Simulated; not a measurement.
# Au4Al2P8, r2SCAN: a self-consistent calculation at fixed positions

Program: an electronic-structure code (development build), plane waves with its own PAW datasets. The cell is a known structure type with other elements put in, at an estimated volume. It was generated, and needn't be a real material.

## Input

Lengths are in Å, energies in eV and positions fractional. Keys for the starting density, mixing and convergence are left out.

```yaml
crystal:
  lattice:
    - [-3.085316, 4.197802, 0.0]
    - [3.085316, 0.0, 10.341354]
    - [3.085316, 4.197802, 0.0]
  atoms:
    - { symbol: Au, position: [0.28814, 0.57628, 0.96186] }
    - { symbol: Au, position: [0.96186, 0.92372, 0.28814] }
    - { symbol: Au, position: [0.71186, 0.42372, 0.03814] }
    - { symbol: Au, position: [0.03814, 0.07628, 0.71186] }
    - { symbol: Al, position: [0.125, 0.25, 0.125] }
    - { symbol: Al, position: [0.875, 0.75, 0.875] }
    - { symbol: P, position: [0.11932, 0.59446, 0.39906] }
    - { symbol: P, position: [0.47514, 0.59446, 0.50648] }
    - { symbol: P, position: [0.50648, 0.90554, 0.47514] }
    - { symbol: P, position: [0.39906, 0.90554, 0.11932] }
    - { symbol: P, position: [0.88068, 0.40554, 0.60094] }
    - { symbol: P, position: [0.52486, 0.40554, 0.49352] }
    - { symbol: P, position: [0.49352, 0.09446, 0.52486] }
    - { symbol: P, position: [0.60094, 0.09446, 0.88068] }
kpoints:
  mp_grid: { grid: [4, 2, 4], shift: [0.5, 0.0, 0.5] }
magnetization:
  spin_polarized: false
scf:
  occupations: { method: fermi_dirac }
  lower_state_search: "off"
hamiltonian:
  pseudopotentials: { kind: paw }
  xc: r2scan
basis:
  ecutwfc: 500
```

## Result

- Free energy: -59804.5415 eV per cell, -4271.7530 eV per atom (its zero depends on the PAW datasets)
- Energy extrapolated to zero smearing: -59804.4537 eV per cell
- Valence electrons: 122
- k-points at the start of the run: 12
- Spin: not polarised

Electrons near each atom are the smooth valence density's integral over a sphere (radii in Å: Au 1.40, Al 1.40, P 1.39). The spheres may overlap, only waves up to 11 Å⁻¹ are summed, and the values aren't ionic charges.

| Atom | Electrons |
|---|---|
| Au 1 | 18.15 |
| Au 2 | 18.15 |
| Au 3 | 18.15 |
| Au 4 | 18.15 |
| Al 5 | 1.51 |
| Al 6 | 1.51 |
| P 7 | 5.17 |
| P 8 | 5.17 |
| P 9 | 5.17 |
| P 10 | 5.17 |
| P 11 | 5.17 |
| P 12 | 5.17 |
| P 13 | 5.17 |
| P 14 | 5.17 |

Long-wave Fourier components of the smooth valence density, as its integral over the cell times exp(-iG·r), in electrons:

| h k l | d, Å | Re | Im |
|---|---|---|---|
| 0 2 0 | 5.171 | 43.9 | 0.00 |
| 0 0 1 | 4.834 | 11.1 | 0.00 |
| 0 1 1 | 4.834 | -11.1 | 0.00 |
| 1 0 0 | 4.834 | 11.1 | 0.00 |
| 1 -1 0 | 4.834 | 11.1 | 0.00 |
| 0 1 -1 | 4.033 | -36.2 | 0.00 |
| 0 2 1 | 4.033 | 36.2 | 0.00 |
| 1 1 0 | 4.033 | 36.2 | 0.00 |
| 1 -2 0 | 4.033 | 36.2 | 0.00 |
| 1 1 1 | 3.890 | 22.8 | 0.00 |
| 1 -1 1 | 3.890 | -22.8 | 0.00 |
| 0 3 1 | 3.180 | 18.8 | 0.00 |
| 0 2 -1 | 3.180 | -18.8 | 0.00 |
| 1 2 0 | 3.180 | -18.8 | 0.00 |

This state isn't known to be the ground state.
